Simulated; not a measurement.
# HoGa2, PBE: a self-consistent calculation at fixed positions

Program: an electronic-structure code (development build), plane waves with its own PAW datasets. The cell is a known structure type with other elements put in, at an estimated volume. It was generated, and needn't be a real material.

## Input

Lengths are in Å, energies in eV and positions fractional. Keys for the starting density, mixing and convergence are left out.

```yaml
crystal:
  lattice:
    - [4.095297, 0.0, 0.0]
    - [-2.047648, 3.546636, 0.0]
    - [0.0, 0.0, 4.011898]
  atoms:
    - { symbol: Ho, position: [0.0, 0.0, 0.0] }
    - { symbol: Ga, position: [0.3333, 0.6667, 0.5] }
    - { symbol: Ga, position: [0.6666, 0.3333, 0.5] }
kpoints:
  mp_grid: { grid: [5, 5, 5], shift: [0.0, 0.0, 0.0] }
magnetization:
  spin_polarized: false
scf:
  occupations: { method: gaussian, width: 0.1087 }
  lower_state_search: "off"
hamiltonian:
  pseudopotentials: { kind: paw }
  xc: pbe
basis:
  ecutwfc: 420
```

## Result

- Free energy: -18884.1802 eV per cell, -6294.7267 eV per atom (its zero depends on the PAW datasets)
- Energy extrapolated to zero smearing: -18884.0712 eV per cell
- Valence electrons: 47
- k-points at the start of the run: 27
- Spin: not polarised

Electrons near each atom are the smooth valence density's integral over a sphere (radii in Å: Ho 1.40, Ga 1.40). The spheres may overlap, only waves up to 11 Å⁻¹ are summed, and the values aren't ionic charges.

| Atom | Electrons |
|---|---|
| Ho 1 | 19.03 |
| Ga 2 | 12.36 |
| Ga 3 | 12.36 |

Long-wave Fourier components of the smooth valence density, as its integral over the cell times exp(-iG·r), in electrons:

| h k l | d, Å | Re | Im |
|---|---|---|---|
| 0 0 1 | 4.012 | -4.82 | 0.00 |
| 0 1 0 | 3.547 | 5.10 | 0.00 |
| 1 0 0 | 3.547 | 5.09 | 0.00 |
| 1 -1 0 | 3.547 | 5.09 | 0.00 |
| 0 1 1 | 2.657 | 20.9 | 0.00 |
| 0 1 -1 | 2.657 | 20.9 | 0.00 |
| 1 0 1 | 2.657 | 20.9 | 0.00 |
| 1 0 -1 | 2.657 | 20.9 | 0.00 |
| 1 -1 1 | 2.657 | 20.9 | 0.00 |
| 1 -1 -1 | 2.657 | 20.9 | 0.00 |
| 1 1 0 | 2.048 | 23.7 | 0.00 |
| 1 -2 0 | 2.048 | 23.7 | 0.00 |
| 2 -1 0 | 2.048 | 23.7 | 0.01 |
| 0 0 2 | 2.006 | 23.3 | 0.00 |

This state isn't known to be the ground state.
